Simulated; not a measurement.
# Ca4Ag2Ge6, r2SCAN: a self-consistent calculation at fixed positions

Program: an electronic-structure code (development build), plane waves with its own PAW datasets. The cell is a known structure type with other elements put in, at an estimated volume. It was generated, and needn't be a real material.

## Input

Lengths are in Å, energies in eV and positions fractional. Keys for the starting density, mixing and convergence are left out.

```yaml
crystal:
  lattice:
    - [4.312031, 7.468652, 0.0]
    - [-4.312031, 7.468652, 0.0]
    - [0.0, 0.0, 4.257344]
  atoms:
    - { symbol: Ca, position: [0.0, 0.0, 0.5] }
    - { symbol: Ca, position: [0.5, 0.0, 0.0] }
    - { symbol: Ca, position: [0.0, 0.5, 0.0] }
    - { symbol: Ca, position: [0.5, 0.5, 0.0] }
    - { symbol: Ag, position: [0.3333, 0.3334, 0.0] }
    - { symbol: Ag, position: [0.6666, 0.6667, 0.0] }
    - { symbol: Ge, position: [0.1662, 0.1662, 0.0] }
    - { symbol: Ge, position: [0.8338, 0.3324, 0.0] }
    - { symbol: Ge, position: [0.6676, 0.1662, 0.0] }
    - { symbol: Ge, position: [0.8338, 0.8338, 0.0] }
    - { symbol: Ge, position: [0.1662, 0.6676, 0.0] }
    - { symbol: Ge, position: [0.3324, 0.8338, 0.0] }
kpoints:
  mp_grid: { grid: [3, 3, 4], shift: [0.0, 0.0, 0.0] }
magnetization:
  spin_polarized: false
scf:
  occupations: { method: methfessel_paxton, width: 0.1672 }
  lower_state_search: "off"
hamiltonian:
  pseudopotentials: { kind: paw }
  xc: r2scan
basis:
  ecutwfc: 500
```

## Result

- Free energy: -48304.5406 eV per cell, -4025.3784 eV per atom (its zero depends on the PAW datasets)
- Energy extrapolated to zero smearing: -48304.5394 eV per cell
- Valence electrons: 162
- k-points at the start of the run: 12
- Spin: not polarised

Electrons near each atom are the smooth valence density's integral over a sphere (radii in Å: Ca 1.40, Ag 1.40, Ge 1.40). The spheres may overlap, only waves up to 11 Å⁻¹ are summed, and the values aren't ionic charges.

| Atom | Electrons |
|---|---|
| Ca 1 | 8.39 |
| Ca 2 | 9.21 |
| Ca 3 | 9.21 |
| Ca 4 | 9.21 |
| Ag 5 | 18.56 |
| Ag 6 | 18.56 |
| Ge 7 | 13.30 |
| Ge 8 | 13.30 |
| Ge 9 | 13.30 |
| Ge 10 | 13.30 |
| Ge 11 | 13.30 |
| Ge 12 | 13.30 |

Long-wave Fourier components of the smooth valence density, as its integral over the cell times exp(-iG·r), in electrons:

| h k l | d, Å | Re | Im |
|---|---|---|---|
| 0 1 0 | 7.469 | -4.42 | 0.01 |
| 1 0 0 | 7.469 | -4.42 | -0.01 |
| 1 1 0 | 7.469 | -4.41 | 0.00 |
| 1 -1 0 | 4.312 | 7.69 | 0.02 |
| 1 2 0 | 4.312 | 7.69 | -0.01 |
| 2 1 0 | 4.312 | 7.69 | 0.01 |
| 0 0 1 | 4.257 | 114 | 0.00 |
| 0 2 0 | 3.734 | -21.1 | 0.01 |
| 2 0 0 | 3.734 | -21.1 | -0.01 |
| 2 2 0 | 3.734 | -21.1 | 0.00 |
| 0 1 1 | 3.699 | -16.6 | 0.00 |
| 0 1 -1 | 3.699 | -16.6 | 0.00 |
| 1 0 1 | 3.699 | -16.6 | 0.00 |
| 1 0 -1 | 3.699 | -16.6 | 0.00 |

This state isn't known to be the ground state.
